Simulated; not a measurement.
# Yb8Au4, PBE: a self-consistent calculation at fixed positions

Program: an electronic-structure code (development build), plane waves with its own PAW datasets. The cell is strained, with displaced atoms. It was generated, and needn't be a real material.

## Input

Lengths are in Å, energies in eV and positions fractional. Keys for the starting density, mixing and convergence are left out.

```yaml
crystal:
  lattice:
    - [7.797237, 0.030728, -0.007783]
    - [0.017985, 4.576327, 0.002561]
    - [-0.009379, 0.005273, 9.335188]
  atoms:
    - { symbol: Yb, position: [0.881642, 0.242869, 0.048048] }
    - { symbol: Yb, position: [0.613212, 0.726204, 0.563031] }
    - { symbol: Yb, position: [0.3466, 0.234332, 0.461112] }
    - { symbol: Yb, position: [0.128029, 0.75085, 0.935546] }
    - { symbol: Yb, position: [0.991483, 0.304374, 0.70347] }
    - { symbol: Yb, position: [0.551907, 0.679502, 0.191935] }
    - { symbol: Yb, position: [0.512812, 0.262743, 0.829258] }
    - { symbol: Yb, position: [0.026568, 0.75398, 0.315875] }
    - { symbol: Au, position: [0.251796, 0.229915, 0.083237] }
    - { symbol: Au, position: [0.278356, 0.77466, 0.589136] }
    - { symbol: Au, position: [0.758834, 0.172572, 0.368559] }
    - { symbol: Au, position: [0.739482, 0.785285, 0.905889] }
kpoints:
  mp_grid: { grid: [3, 4, 2], shift: [0.0, 0.5, 0.5] }
magnetization:
  spin_polarized: false
scf:
  occupations: { method: fermi_dirac }
  lower_state_search: "off"
hamiltonian:
  pseudopotentials: { kind: paw }
  xc: pbe
basis:
  ecutwfc: 420
```

## Result

- Free energy: -162962.9032 eV per cell, -13580.2419 eV per atom (its zero depends on the PAW datasets)
- Energy extrapolated to zero smearing: -162962.5646 eV per cell
- Valence electrons: 268
- k-points at the start of the run: 12
- Spin: not polarised

Electrons near each atom are the smooth valence density's integral over a sphere (radii in Å: Yb 1.40, Au 1.40). The spheres may overlap, only waves up to 11 Å⁻¹ are summed, and the values aren't ionic charges.

| Atom | Electrons |
|---|---|
| Yb 1 | 22.19 |
| Yb 2 | 22.16 |
| Yb 3 | 22.26 |
| Yb 4 | 22.16 |
| Yb 5 | 21.98 |
| Yb 6 | 21.95 |
| Yb 7 | 22.01 |
| Yb 8 | 21.97 |
| Au 9 | 17.87 |
| Au 10 | 18.05 |
| Au 11 | 17.84 |
| Au 12 | 17.94 |

Long-wave Fourier components of the smooth valence density, as the integral over the cell of the density times exp(-iG·r), in electrons:

| h k l | d, Å | Re | Im |
|---|---|---|---|
| 0 0 1 | 9.335 | 5.96 | 2.55 |
| 1 0 0 | 7.797 | -0.33 | 1.91 |
| 1 0 -1 | 5.990 | 19.6 | 13.8 |
| 1 0 1 | 5.978 | 28.9 | 6.58 |
| 0 0 2 | 4.668 | 25.2 | 7.89 |
| 0 1 0 | 4.576 | -1.32 | 0.49 |
| 0 1 1 | 4.111 | 7.66 | -14.3 |
| 0 1 -1 | 4.107 | -12.8 | -4.31 |
| 1 0 -2 | 4.008 | 8.40 | -25.7 |
| 1 0 2 | 4.001 | -19.3 | -8.54 |
| 1 1 0 | 3.960 | 2.13 | -4.84 |
| 1 -1 0 | 3.933 | 7.49 | 4.65 |
| 2 0 0 | 3.898 | 11.2 | -14.5 |
| 1 1 -1 | 3.646 | 4.46 | 14.2 |

This state isn't known to be the ground state.
